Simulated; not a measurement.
# Au6Sn6K2, a composed functional: a self-consistent calculation at fixed positions

Program: an electronic-structure code (development build), plane waves with its own PAW datasets. The cell is disordered. It was generated, and needn't be a real material.

## Input

Lengths are in Å, energies in eV and positions fractional. Keys for the starting density, mixing and convergence are left out.

```yaml
crystal:
  lattice:
    - [5.68296, -0.521089, -0.835096]
    - [0.459817, 8.317446, 0.611809]
    - [-1.452277, 1.010192, 7.311425]
  atoms:
    - { symbol: Au, position: [0.408188, 0.081085, 0.722477] }
    - { symbol: Au, position: [0.950928, 0.392062, 0.388826] }
    - { symbol: Au, position: [0.133547, 0.096949, 0.146617] }
    - { symbol: Au, position: [0.493787, 0.792974, 0.180923] }
    - { symbol: Au, position: [0.363447, 0.87367, 0.472655] }
    - { symbol: Au, position: [0.235471, 0.775987, 0.802274] }
    - { symbol: Sn, position: [0.878363, 0.914512, 0.457517] }
    - { symbol: Sn, position: [0.638457, 0.11269, 0.100652] }
    - { symbol: Sn, position: [0.904089, 0.062759, 0.766132] }
    - { symbol: Sn, position: [0.997011, 0.714941, 0.22894] }
    - { symbol: Sn, position: [0.418212, 0.513864, 0.421312] }
    - { symbol: Sn, position: [0.553244, 0.200206, 0.410563] }
    - { symbol: K, position: [0.731851, 0.629581, 0.813945] }
    - { symbol: K, position: [0.224388, 0.380903, 0.836169] }
kpoints:
  mp_grid: { grid: [4, 3, 3], shift: [0.0, 0.5, 0.0] }
magnetization:
  spin_polarized: false
scf:
  occupations: { method: gaussian, width: 0.2138 }
  lower_state_search: "off"
hamiltonian:
  pseudopotentials: { kind: paw }
  xc:
    exchange: { pbe: { weight: 1.0, kappa: 0.681, mu: 0.1635 } }
    correlation: pbesol
basis:
  ecutwfc: 420
```

## Result

- Free energy: -117380.8024 eV per cell, -8384.3430 eV per atom (its zero depends on the PAW datasets)
- Energy extrapolated to zero smearing: -117380.7454 eV per cell
- Valence electrons: 216
- k-points at the start of the run: 19
- Spin: not polarised

Electrons near each atom are the smooth valence density's integral over a sphere (radii in Å: Au 1.40, Sn 1.40, K 1.40). The spheres may overlap, only waves up to 11 Å⁻¹ are summed, and the values aren't ionic charges.

| Atom | Electrons |
|---|---|
| Au 1 | 17.95 |
| Au 2 | 17.83 |
| Au 3 | 17.93 |
| Au 4 | 17.94 |
| Au 5 | 18.02 |
| Au 6 | 17.91 |
| Sn 7 | 12.45 |
| Sn 8 | 12.39 |
| Sn 9 | 12.32 |
| Sn 10 | 12.32 |
| Sn 11 | 12.33 |
| Sn 12 | 12.47 |
| K 13 | 7.93 |
| K 14 | 7.92 |

Long-wave Fourier components of the smooth valence density, as its integral over the cell times exp(-iG·r), in electrons:

| h k l | d, Å | Re | Im |
|---|---|---|---|
| 0 1 0 | 8.191 | 45.6 | 12.4 |
| 0 0 1 | 6.937 | -23.3 | -19.3 |
| 0 1 1 | 5.873 | 9.28 | 9.28 |
| 1 0 0 | 5.416 | -11.3 | -23.4 |
| 1 0 -1 | 5.218 | -6.83 | 1.13 |
| 0 1 -1 | 4.858 | 6.00 | -6.52 |
| 1 -1 -1 | 4.666 | 2.53 | 1.69 |
| 1 1 0 | 4.564 | 2.50 | -12.1 |
| 1 -1 0 | 4.473 | -25.8 | 0.07 |
| 1 1 -1 | 4.177 | 5.41 | -8.29 |
| 0 2 0 | 4.096 | -4.70 | -5.66 |
| 0 2 1 | 3.863 | -4.61 | -23.2 |
| 1 0 1 | 3.701 | 19.2 | -4.55 |
| 1 1 1 | 3.530 | -9.66 | 1.77 |

This state isn't known to be the ground state.
